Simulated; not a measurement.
# InLi2AuN2Ag2O2C2, PBE: a self-consistent calculation at fixed positions

Program: an electronic-structure code (development build), plane waves with its own PAW datasets. The cell is a stack of two films. It was generated, and needn't be a real material.

## Input

Lengths are in Å, energies in eV and positions fractional. Keys for the starting density, mixing and convergence are left out.

```yaml
crystal:
  lattice:
    - [6.020505, 0.005199, -0.063577]
    - [-0.003478, -3.937625, 0.007132]
    - [-0.086124, -0.01444, 8.089607]
  atoms:
    - { symbol: In, position: [0.812323, 0.432162, 0.180137] }
    - { symbol: Li, position: [0.061365, 0.916743, 0.169376] }
    - { symbol: Au, position: [0.555783, 0.92729, 0.169219] }
    - { symbol: Li, position: [0.31034, 0.411969, 0.158425] }
    - { symbol: "N", position: [0.967672, 0.379569, 0.91369] }
    - { symbol: "N", position: [0.400091, 0.956165, 0.622828] }
    - { symbol: Ag, position: [0.166574, 0.17549, 0.764043] }
    - { symbol: Ag, position: [0.186654, 0.183559, 0.456321] }
    - { symbol: O, position: [0.548431, 0.642792, 0.921051] }
    - { symbol: O, position: [0.815602, 0.737893, 0.604519] }
    - { symbol: C, position: [0.76168, 0.520394, 0.916327] }
    - { symbol: C, position: [0.592875, 0.837675, 0.610685] }
kpoints:
  mp_grid: { grid: [3, 5, 3], shift: [0.5, 0.5, 0.0] }
magnetization:
  spin_polarized: false
scf:
  occupations: { method: fermi_dirac }
  lower_state_search: "off"
hamiltonian:
  pseudopotentials: { kind: paw }
  xc: pbe
basis:
  ecutwfc: 420
```

## Result

- Free energy: -36733.0263 eV per cell, -3061.0855 eV per atom (its zero depends on the PAW datasets)
- Energy extrapolated to zero smearing: -36732.9892 eV per cell
- Valence electrons: 106
- k-points at the start of the run: 23
- Spin: not polarised

Electrons near each atom are the smooth valence density's integral over a sphere (radii in Å: In 1.40, Li 1.40, Au 1.40, N 1.02, Ag 1.40, O 0.95, C 1.06). The spheres may overlap, only waves up to 11 Å⁻¹ are summed, and the values aren't ionic charges.

| Atom | Electrons |
|---|---|
| In 1 | 11.87 |
| Li 2 | 2.91 |
| Au 3 | 18.06 |
| Li 4 | 2.97 |
| N 5 | 5.11 |
| N 6 | 5.30 |
| Ag 7 | 18.40 |
| Ag 8 | 18.12 |
| O 9 | 5.70 |
| O 10 | 5.62 |
| C 11 | 4.48 |
| C 12 | 4.57 |

Long-wave Fourier components of the smooth valence density, as its integral over the cell times exp(-iG·r), in electrons:

| h k l | d, Å | Re | Im |
|---|---|---|---|
| 0 0 1 | 8.088 | 2.23 | -1.85 |
| 1 0 0 | 6.019 | 0.10 | -7.37 |
| 1 0 -1 | 4.879 | -23.5 | 7.93 |
| 1 0 1 | 4.781 | 7.14 | 30.8 |
| 0 0 2 | 4.044 | -9.91 | -14.2 |
| 0 1 0 | 3.938 | 13.3 | -14.4 |
| 0 1 1 | 3.545 | -7.69 | 7.95 |
| 0 1 -1 | 3.535 | -18.1 | 7.37 |
| 1 0 -2 | 3.390 | -14.7 | -15.2 |
| 1 0 2 | 3.324 | 16.2 | 11.9 |
| 1 -1 0 | 3.298 | 16.4 | 4.74 |
| 1 1 0 | 3.293 | -36.9 | -40.0 |
| 1 -1 -1 | 3.069 | -17.6 | -15.0 |
| 1 1 -1 | 3.059 | 0.68 | 0.34 |

This state isn't known to be the ground state.
